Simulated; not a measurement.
# Au4I4, a composed functional: a self-consistent calculation at fixed positions

Program: an electronic-structure code (development build), plane waves with its own PAW datasets. The cell is a slab in vacuum. It was generated, and needn't be a real material.

## Input

Lengths are in Å, energies in eV and positions fractional. Keys for the starting density, mixing and convergence are left out.

```yaml
crystal:
  lattice:
    - [13.592973, 0.0, 0.0]
    - [0.107836, -4.277841, 0.0]
    - [0.0, 0.0, 20.46457745]
  atoms:
    - { symbol: Au, position: [0.980742, 0.953893, 0.41535185] }
    - { symbol: Au, position: [0.527216, 0.923572, 0.51804484] }
    - { symbol: Au, position: [0.002151, 0.506442, 0.52581857] }
    - { symbol: Au, position: [0.510678, 0.582046, 0.42249789] }
    - { symbol: I, position: [0.172491, 0.156401, 0.47381253] }
    - { symbol: I, position: [0.639976, 0.233957, 0.44998636] }
    - { symbol: I, position: [0.371156, 0.711069, 0.56131595] }
    - { symbol: I, position: [0.880781, 0.701092, 0.58464816] }
kpoints:
  mp_grid: { grid: [2, 4, 1], shift: [0.5, 0.0, 0.0] }
magnetization:
  spin_polarized: false
scf:
  occupations: { method: cold, width: 0.1849 }
  lower_state_search: "off"
hamiltonian:
  pseudopotentials: { kind: paw }
  xc: { exchange: rpbe, correlation: pbe }
efield:
  axis: 3
  dipole_correction: true
basis:
  ecutwfc: 420
```

## Result

- Free energy: -82737.6223 eV per cell, -10342.2028 eV per atom (its zero depends on the PAW datasets)
- Energy extrapolated to zero smearing: -82737.6246 eV per cell
- Valence electrons: 144
- k-points at the start of the run: 4
- Spin: not polarised

Electrons near each atom are the smooth valence density's integral over a sphere (radii in Å: Au 1.40, I 1.40). The spheres may overlap, only waves up to 11 Å⁻¹ are summed, and the values aren't ionic charges.

| Atom | Electrons |
|---|---|
| Au 1 | 17.56 |
| Au 2 | 18.08 |
| Au 3 | 18.06 |
| Au 4 | 18.02 |
| I 5 | 14.98 |
| I 6 | 15.33 |
| I 7 | 15.12 |
| I 8 | 15.42 |

Long-wave Fourier components of the smooth valence density, as its integral over the cell times exp(-iG·r), in electrons:

| h k l | d, Å | Re | Im |
|---|---|---|---|
| 0 0 1 | 20.465 | -132 | -6.18 |
| 1 0 0 | 13.589 | -1.85 | 3.72 |
| 1 0 1 | 11.320 | 4.44 | 1.88 |
| 1 0 -1 | 11.320 | 1.08 | -6.16 |
| 0 0 2 | 10.232 | 102 | 10.2 |
| 1 0 2 | 8.174 | -8.27 | -8.84 |
| 1 0 -2 | 8.174 | -1.50 | 5.02 |
| 0 0 3 | 6.822 | -60.7 | -10.8 |
| 2 0 0 | 6.794 | 55.9 | -1.56 |
| 2 0 1 | 6.448 | -69.0 | -5.01 |
| 2 0 -1 | 6.448 | -32.7 | 13.1 |
| 1 0 3 | 6.096 | 11.7 | 14.8 |
| 1 0 -3 | 6.096 | 1.83 | -1.30 |
| 2 0 2 | 5.660 | 69.5 | 3.54 |

This state isn't known to be the ground state.
